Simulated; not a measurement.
# Sn8Pt2, r2SCANh: a self-consistent calculation at fixed positions

Program: an electronic-structure code (development build), plane waves with its own PAW datasets. The cell is a known structure type with other elements put in, then strained and with its atoms displaced. It was generated, and needn't be a real material.

## Input

Lengths are in Å, energies in eV and positions fractional. Keys for the starting density, mixing and convergence are left out.

```yaml
crystal:
  lattice:
    - [-6.432566, 0.014573, 0.0116]
    - [0.014582, -6.432206, -0.024806]
    - [-0.017717, 3.238386, 5.800366]
  atoms:
    - { symbol: Sn, position: [0.84224, 0.792019, 0.247058] }
    - { symbol: Sn, position: [0.180929, 0.454539, 0.234078] }
    - { symbol: Sn, position: [0.665006, 0.276463, 0.240857] }
    - { symbol: Sn, position: [0.324798, 0.953684, 0.240679] }
    - { symbol: Pt, position: [0.996826, 0.993166, 0.978789] }
    - { symbol: Pt, position: [0.496949, 0.49132, 0.99714] }
    - { symbol: Sn, position: [0.68074, 0.690949, 0.72078] }
    - { symbol: Sn, position: [0.318592, 0.007493, 0.712688] }
    - { symbol: Sn, position: [0.835461, 0.198262, 0.712428] }
    - { symbol: Sn, position: [0.174063, 0.51423, 0.707101] }
kpoints:
  mp_grid: { grid: [2, 2, 2], shift: [0, 0, 0] }
magnetization:
  spin_polarized: false
scf:
  occupations: { method: fermi_dirac }
hamiltonian:
  pseudopotentials: { kind: paw }
  xc: r2scanh
basis:
  ecutwfc: 500
```

## Result

The hybrid ran on the mesh above. Its free energy and density were then corrected to a 3×3×3 mesh, by adding the change that an r2SCAN run showed between the two meshes.

- Free energy: -73381.4561 eV per cell, -7338.1456 eV per atom (its zero depends on the PAW datasets)
- Valence electrons: 148
- k-points at the start of the run: 8
- Spin: not polarised

Electrons near each atom are the smooth valence density's integral over a sphere (radii in Å: Sn 1.40, Pt 1.40). The spheres may overlap, only waves up to 11 Å⁻¹ are summed, and the values aren't ionic charges.

| Atom | Electrons |
|---|---|
| Sn 1 | 12.20 |
| Sn 2 | 12.25 |
| Sn 3 | 12.20 |
| Sn 4 | 12.21 |
| Pt 5 | 17.08 |
| Pt 6 | 17.05 |
| Sn 7 | 12.19 |
| Sn 8 | 12.19 |
| Sn 9 | 12.20 |
| Sn 10 | 12.18 |

Long-wave Fourier components of the smooth valence density, as the integral over the cell of the density times exp(-iG·r), in electrons:

| h k l | d, Å | Re | Im |
|---|---|---|---|
| 1 0 0 | 6.433 | 1.66 | -1.59 |
| 0 0 1 | 5.788 | 23.1 | 1.17 |
| 0 1 -1 | 5.641 | 0.28 | -0.56 |
| 0 1 0 | 5.604 | 0.62 | -0.06 |
| 1 0 1 | 4.310 | -1.77 | 2.82 |
| 1 0 -1 | 4.295 | 0.04 | -2.74 |
| 1 -1 1 | 4.253 | 14.4 | 0.57 |
| 1 -1 0 | 4.230 | 15.2 | -0.29 |
| 1 1 -1 | 4.229 | 10.3 | 1.53 |
| 1 1 0 | 4.221 | 16.1 | 1.68 |
| 0 1 -2 | 3.320 | 0.43 | -4.54 |
| 0 1 1 | 3.298 | -0.75 | -0.03 |
| 2 0 0 | 3.216 | -15.2 | 2.15 |
| 0 2 -1 | 3.216 | -7.35 | -0.41 |

This state isn't known to be the ground state.
